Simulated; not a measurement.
# CrO2H, HSE06: a self-consistent calculation at fixed positions

Program: an electronic-structure code (development build), plane waves with its own PAW datasets. The cell matches entry 9012135 of the Crystallography Open Database, at 0.970 times its volume per atom.

## Input

Lengths are in Å, energies in eV and positions fractional. Keys for the starting density, mixing and convergence are left out.

```yaml
crystal:
  lattice:
    - [1.47426563, 0.85116446, 4.41108788]
    - [-1.47426563, 0.85116446, 4.41108788]
    - [0.0, -1.70233882, 4.41108788]
  atoms:
    - { symbol: Cr, position: [0.0, 0.0, 0.0], spin: 3.0 }
    - { symbol: O, position: [0.6075, 0.6075, 0.6075] }
    - { symbol: O, position: [0.4246, 0.4246, 0.4246] }
    - { symbol: H, position: [0.4903, 0.4903, 0.4903] }
kpoints:
  mp_grid: { grid: [4, 4, 4], shift: [0, 0, 0] }
magnetization:
  spin_polarized: true
scf:
  occupations: { method: fermi_dirac }
hamiltonian:
  pseudopotentials: { kind: paw }
  xc: hse06
basis:
  ecutwfc: 420
```

## Result

The hybrid ran on the mesh above. Its free energy and density were then corrected to a 7×7×7 mesh, by adding the change that a PBE run showed between the two meshes.

- Free energy: -4528.6808 eV per cell, -1132.1702 eV per atom (its zero depends on the PAW datasets)
- Valence electrons: 27
- k-points at the start of the run: 13
- Spin: collinear
- Total spin moment of the cell: about 3.0 μB

Electrons near each atom are the smooth valence density's integral over a sphere (radii in Å: Cr 1.40, O 0.95, H 0.66). The spheres may overlap, only waves up to 11 Å⁻¹ are summed, and the values aren't ionic charges. The spin moments are the program's own, from other spheres that don't overlap.

| Atom | Electrons | Spin moment, μB |
|---|---|---|
| Cr 1 | 14.32 | 2.36 |
| O 2 | 5.91 | 0.03 |
| O 3 | 6.04 | 0.00 |
| H 4 | 1.38 | 0.00 |

Long-wave Fourier components of the smooth valence density, as the integral over the cell of the density times exp(-iG·r), in electrons:

| h k l | d, Å | Re | Im |
|---|---|---|---|
| 1 1 1 | 4.411 | 12.0 | -0.65 |
| 0 1 0 | 2.507 | 1.10 | 0.67 |
| 1 0 0 | 2.507 | 1.10 | 0.67 |
| 0 0 1 | 2.507 | 1.10 | 0.67 |
| 0 1 1 | 2.382 | 11.3 | -0.59 |
| 1 0 1 | 2.382 | 11.3 | -0.59 |
| 1 1 0 | 2.382 | 11.3 | -0.59 |
| 2 2 2 | 2.205 | 2.16 | 3.95 |
| 2 1 1 | 2.021 | 3.24 | 1.77 |
| 1 2 1 | 2.021 | 3.24 | 1.77 |
| 1 1 2 | 2.021 | 3.24 | 1.77 |
| 2 1 2 | 1.838 | 10.3 | -2.66 |
| 2 2 1 | 1.838 | 10.3 | -2.66 |
| 1 2 2 | 1.838 | 10.3 | -2.66 |

This state isn't known to be the ground state. The atoms' spin moments are those before the correction to the finer mesh. A hybrid can settle in a wrong state on a partly filled d or f shell, so these values are doubtful.
